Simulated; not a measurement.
# K2LiAlF6, PBE: a self-consistent calculation at fixed positions

Program: an electronic-structure code (development build), plane waves with its own PAW datasets. The cell matches entry 6000427 of the Crystallography Open Database, at 0.979 times its volume per atom.

## Input

Lengths are in Å, energies in eV and positions fractional. Keys for the starting density, mixing and convergence are left out.

```yaml
crystal:
  lattice:
    - [0.0, 3.892721, 3.892721]
    - [3.892721, 0.0, 3.892721]
    - [3.892721, 3.892721, 0.0]
  atoms:
    - { symbol: K, position: [0.25, 0.25, 0.25] }
    - { symbol: K, position: [0.75, 0.75, 0.75] }
    - { symbol: Li, position: [0.5, 0.5, 0.5] }
    - { symbol: Al, position: [0.0, 0.0, 0.0] }
    - { symbol: F, position: [0.7689, 0.2311, 0.2311] }
    - { symbol: F, position: [0.2311, 0.7689, 0.2311] }
    - { symbol: F, position: [0.2311, 0.7689, 0.7689] }
    - { symbol: F, position: [0.7689, 0.2311, 0.7689] }
    - { symbol: F, position: [0.2311, 0.2311, 0.7689] }
    - { symbol: F, position: [0.7689, 0.7689, 0.2311] }
kpoints:
  mp_grid: { grid: [4, 4, 4], shift: [0.0, 0.0, 0.0] }
magnetization:
  spin_polarized: false
scf:
  occupations: { method: fermi_dirac }
  lower_state_search: "off"
hamiltonian:
  pseudopotentials: { kind: paw }
  xc: pbe
basis:
  ecutwfc: 420
```

## Result

- Free energy: -8683.1176 eV per cell, -868.3118 eV per atom (its zero depends on the PAW datasets)
- Energy extrapolated to zero smearing: -8683.1176 eV per cell
- Valence electrons: 66
- k-points at the start of the run: 8
- Spin: not polarised

Electrons near each atom are the smooth valence density's integral over a sphere (radii in Å: K 1.40, Li 1.40, Al 1.40, F 0.96). The spheres may overlap, only waves up to 11 Å⁻¹ are summed, and the values aren't ionic charges.

| Atom | Electrons |
|---|---|
| K 1 | 7.88 |
| K 2 | 7.88 |
| Li 3 | 3.08 |
| Al 4 | 4.93 |
| F 5 | 6.78 |
| F 6 | 6.78 |
| F 7 | 6.78 |
| F 8 | 6.78 |
| F 9 | 6.78 |
| F 10 | 6.78 |

Long-wave Fourier components of the smooth valence density, as its integral over the cell times exp(-iG·r), in electrons:

| h k l | d, Å | Re | Im |
|---|---|---|---|
| 0 0 1 | 4.495 | 3.56 | 0.00 |
| 0 1 0 | 4.495 | 3.56 | 0.00 |
| 1 0 0 | 4.495 | 3.56 | 0.00 |
| 1 1 1 | 4.495 | 3.56 | 0.00 |
| 0 1 1 | 3.893 | 3.30 | 0.00 |
| 1 0 1 | 3.893 | 3.30 | 0.00 |
| 1 1 0 | 3.893 | 3.30 | 0.00 |
| 0 1 -1 | 2.753 | 1.40 | 0.00 |
| 1 0 -1 | 2.753 | 1.40 | 0.00 |
| 1 1 2 | 2.753 | 1.40 | 0.00 |
| 1 2 1 | 2.753 | 1.40 | 0.00 |
| 1 -1 0 | 2.753 | 1.40 | 0.00 |
| 2 1 1 | 2.753 | 1.40 | 0.00 |
| 0 1 2 | 2.347 | -2.62 | 0.00 |

This state isn't known to be the ground state.
